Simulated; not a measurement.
# LuRu2Si2, a composed functional: a self-consistent calculation at fixed positions

Program: an electronic-structure code (development build), plane waves with its own PAW datasets. The cell is strained, with displaced atoms. It was generated, and needn't be a real material.

## Input

Lengths are in Å, energies in eV and positions fractional. Keys for the starting density, mixing and convergence are left out.

```yaml
crystal:
  lattice:
    - [0.000831, 4.219261, 0.004656]
    - [4.236403, 0.000831, 0.00851]
    - [2.108924, 2.104742, -4.794565]
  atoms:
    - { symbol: Lu, position: [0.011283, 0.976396, 0.994603] }
    - { symbol: Ru, position: [0.736397, 0.253283, 0.487866] }
    - { symbol: Ru, position: [0.260063, 0.753694, 0.495986] }
    - { symbol: Si, position: [0.310834, 0.283857, 0.433427] }
    - { symbol: Si, position: [0.719707, 0.730929, 0.552194] }
kpoints:
  mp_grid: { grid: [5, 5, 4], shift: [0.5, 0.5, 0.0] }
magnetization:
  spin_polarized: false
scf:
  occupations: { method: fermi_dirac }
  lower_state_search: "off"
hamiltonian:
  pseudopotentials: { kind: paw }
  xc: { exchange: { pbe: 0.53, b88: 0.47 }, correlation: lyp }
basis:
  ecutwfc: 420
```

## Result

- Free energy: -27777.2012 eV per cell, -5555.4402 eV per atom (its zero depends on the PAW datasets)
- Energy extrapolated to zero smearing: -27777.1368 eV per cell
- Valence electrons: 65
- k-points at the start of the run: 51
- Spin: not polarised

Electrons near each atom are the smooth valence density's integral over a sphere (radii in Å: Lu 1.40, Ru 1.40, Si 1.40). The spheres may overlap, only waves up to 11 Å⁻¹ are summed, and the values aren't ionic charges.

| Atom | Electrons |
|---|---|
| Lu 1 | 22.87 |
| Ru 2 | 16.22 |
| Ru 3 | 16.16 |
| Si 4 | 5.44 |
| Si 5 | 5.13 |

Long-wave Fourier components of the smooth valence density, as its integral over the cell times exp(-iG·r), in electrons:

| h k l | d, Å | Re | Im |
|---|---|---|---|
| 0 0 1 | 4.801 | -9.65 | -0.82 |
| 0 1 0 | 3.882 | 18.7 | 2.91 |
| 0 1 1 | 3.870 | 17.7 | 3.51 |
| 1 0 0 | 3.866 | 16.5 | -1.28 |
| 1 0 1 | 3.860 | 21.5 | -0.56 |
| 1 1 1 | 2.990 | -0.23 | 0.85 |
| 1 -1 0 | 2.989 | -0.58 | -4.55 |
| 0 1 -1 | 2.559 | 16.3 | 1.68 |
| 1 0 -1 | 2.553 | 16.9 | -1.78 |
| 0 1 2 | 2.549 | 16.5 | 3.36 |
| 1 0 2 | 2.547 | 13.8 | -0.28 |
| 1 1 0 | 2.543 | 30.6 | 1.24 |
| 1 -1 1 | 2.539 | 30.1 | -1.44 |
| 1 -1 -1 | 2.536 | 30.1 | -4.01 |

This state isn't known to be the ground state.
